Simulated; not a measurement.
# Ba2F2Zn2Sb2, PBE: a self-consistent calculation at fixed positions

Program: an electronic-structure code (development build), plane waves with its own PAW datasets. The cell is strained, with displaced atoms. It was generated, and needn't be a real material.

## Input

Lengths are in Å, energies in eV and positions fractional. Keys for the starting density, mixing and convergence are left out.

```yaml
crystal:
  lattice:
    - [4.622658, 0.003231, 0.068794]
    - [0.003231, 4.352295, -0.057894]
    - [0.151571, -0.127557, 10.007578]
  atoms:
    - { symbol: Ba, position: [0.758506, 0.730017, 0.343308] }
    - { symbol: Ba, position: [0.252283, 0.254337, 0.651612] }
    - { symbol: F, position: [0.2513, 0.738261, 0.497106] }
    - { symbol: F, position: [0.769798, 0.249934, 0.505062] }
    - { symbol: Zn, position: [0.235035, 0.774567, 0.006201] }
    - { symbol: Zn, position: [0.75047, 0.256587, 0.011599] }
    - { symbol: Sb, position: [0.230307, 0.269075, 0.17024] }
    - { symbol: Sb, position: [0.752989, 0.741506, 0.837136] }
kpoints:
  mp_grid: { grid: [4, 4, 2], shift: [0.0, 0.5, 0.5] }
magnetization:
  spin_polarized: false
scf:
  occupations: { method: fermi_dirac }
  lower_state_search: "off"
hamiltonian:
  pseudopotentials: { kind: paw }
  xc: pbe
basis:
  ecutwfc: 420
```

## Result

- Free energy: -33131.5754 eV per cell, -4141.4469 eV per atom (its zero depends on the PAW datasets)
- Energy extrapolated to zero smearing: -33131.5609 eV per cell
- Valence electrons: 88
- k-points at the start of the run: 16
- Spin: not polarised

Electrons near each atom are the smooth valence density's integral over a sphere (radii in Å: Ba 1.40, F 0.96, Zn 1.40, Sb 1.40). The spheres may overlap, only waves up to 11 Å⁻¹ are summed, and the values aren't ionic charges.

| Atom | Electrons |
|---|---|
| Ba 1 | 7.34 |
| Ba 2 | 7.34 |
| F 3 | 6.69 |
| F 4 | 6.69 |
| Zn 5 | 11.13 |
| Zn 6 | 11.13 |
| Sb 7 | 13.22 |
| Sb 8 | 13.16 |

Long-wave Fourier components of the smooth valence density, as its integral over the cell times exp(-iG·r), in electrons:

| h k l | d, Å | Re | Im |
|---|---|---|---|
| 0 0 1 | 10.002 | 13.5 | -1.67 |
| 0 0 2 | 5.001 | 16.8 | -2.04 |
| 1 0 0 | 4.621 | 3.67 | 0.08 |
| 0 1 0 | 4.351 | -2.22 | -0.11 |
| 1 0 1 | 4.244 | -9.56 | -0.65 |
| 1 0 -1 | 4.148 | 11.3 | 2.08 |
| 0 1 -1 | 4.029 | 11.4 | -0.51 |
| 0 1 1 | 3.952 | -9.30 | 1.61 |
| 1 0 2 | 3.446 | -23.2 | -0.28 |
| 1 0 -2 | 3.344 | 23.9 | 1.13 |
| 0 0 3 | 3.334 | -5.51 | -0.98 |
| 0 1 -2 | 3.326 | 27.1 | 0.40 |
| 0 1 2 | 3.241 | -23.1 | 0.56 |
| 1 1 0 | 3.171 | 2.51 | -1.72 |

This state isn't known to be the ground state.
